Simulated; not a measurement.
# Mo4Se8Ga, a composed functional: a self-consistent calculation at fixed positions

Program: an electronic-structure code (development build), plane waves with its own PAW datasets. The cell matches entry 4003991 of the Crystallography Open Database, at 1.030 times its volume per atom.

## Input

Lengths are in Å, energies in eV and positions fractional. Keys for the starting density, mixing and convergence are left out.

```yaml
crystal:
  lattice:
    - [3.64652454, 2.10531573, 5.87192384]
    - [-3.64652454, 2.10531573, 5.87192384]
    - [0.0, -4.21064157, 5.87192384]
  atoms:
    - { symbol: Mo, position: [0.4018, 0.4018, 0.4018] }
    - { symbol: Mo, position: [0.3974, 0.8061, 0.3974] }
    - { symbol: Mo, position: [0.3974, 0.3974, 0.8061] }
    - { symbol: Mo, position: [0.8061, 0.3974, 0.3974] }
    - { symbol: Se, position: [0.6355, 0.6355, 0.6355] }
    - { symbol: Se, position: [0.639, 0.0904, 0.639] }
    - { symbol: Se, position: [0.639, 0.639, 0.0904] }
    - { symbol: Se, position: [0.0904, 0.639, 0.639] }
    - { symbol: Se, position: [0.1366, 0.1366, 0.1366] }
    - { symbol: Se, position: [0.1384, 0.5905, 0.1384] }
    - { symbol: Se, position: [0.1384, 0.1384, 0.5905] }
    - { symbol: Se, position: [0.5905, 0.1384, 0.1384] }
    - { symbol: Ga, position: [0.0, 0.0, 0.0] }
kpoints:
  mp_grid: { grid: [3, 3, 3], shift: [0.0, 0.0, 0.0] }
magnetization:
  spin_polarized: false
scf:
  occupations: { method: fermi_dirac }
  lower_state_search: "off"
hamiltonian:
  pseudopotentials: { kind: paw }
  xc:
    exchange: { pbe: { weight: 1.0, kappa: 0.714, mu: 0.2452 } }
    correlation: pbe
basis:
  ecutwfc: 420
```

## Result

- Free energy: -67527.0042 eV per cell, -5194.3849 eV per atom (its zero depends on the PAW datasets)
- Energy extrapolated to zero smearing: -67526.8925 eV per cell
- Valence electrons: 197
- k-points at the start of the run: 6
- Spin: not polarised

Electrons near each atom are the smooth valence density's integral over a sphere (radii in Å: Mo 1.40, Se 1.40, Ga 1.40). The spheres may overlap, only waves up to 11 Å⁻¹ are summed, and the values aren't ionic charges.

| Atom | Electrons |
|---|---|
| Mo 1 | 12.73 |
| Mo 2 | 12.73 |
| Mo 3 | 12.73 |
| Mo 4 | 12.73 |
| Se 5 | 15.22 |
| Se 6 | 15.21 |
| Se 7 | 15.21 |
| Se 8 | 15.21 |
| Se 9 | 15.14 |
| Se 10 | 15.10 |
| Se 11 | 15.10 |
| Se 12 | 15.10 |
| Ga 13 | 12.20 |

Long-wave Fourier components of the smooth valence density, as its integral over the cell times exp(-iG·r), in electrons:

| h k l | d, Å | Re | Im |
|---|---|---|---|
| 0 0 1 | 5.945 | -12.9 | -9.89 |
| 1 0 0 | 5.945 | -12.9 | -9.89 |
| 0 1 0 | 5.945 | -12.9 | -9.89 |
| 1 1 1 | 5.872 | -14.1 | 10.0 |
| 1 0 1 | 5.133 | 8.75 | 0.08 |
| 0 1 1 | 5.133 | 8.75 | 0.08 |
| 1 1 0 | 5.133 | 8.75 | 0.08 |
| 0 1 -1 | 3.647 | 15.0 | 0.00 |
| 1 0 -1 | 3.647 | 15.0 | 0.00 |
| 1 -1 0 | 3.647 | 15.0 | 0.00 |
| 1 1 2 | 3.612 | 15.1 | -0.76 |
| 2 1 1 | 3.612 | 15.1 | -0.76 |
| 1 2 1 | 3.612 | 15.1 | -0.76 |
| 1 1 -1 | 3.108 | 16.0 | 10.9 |

This state isn't known to be the ground state.
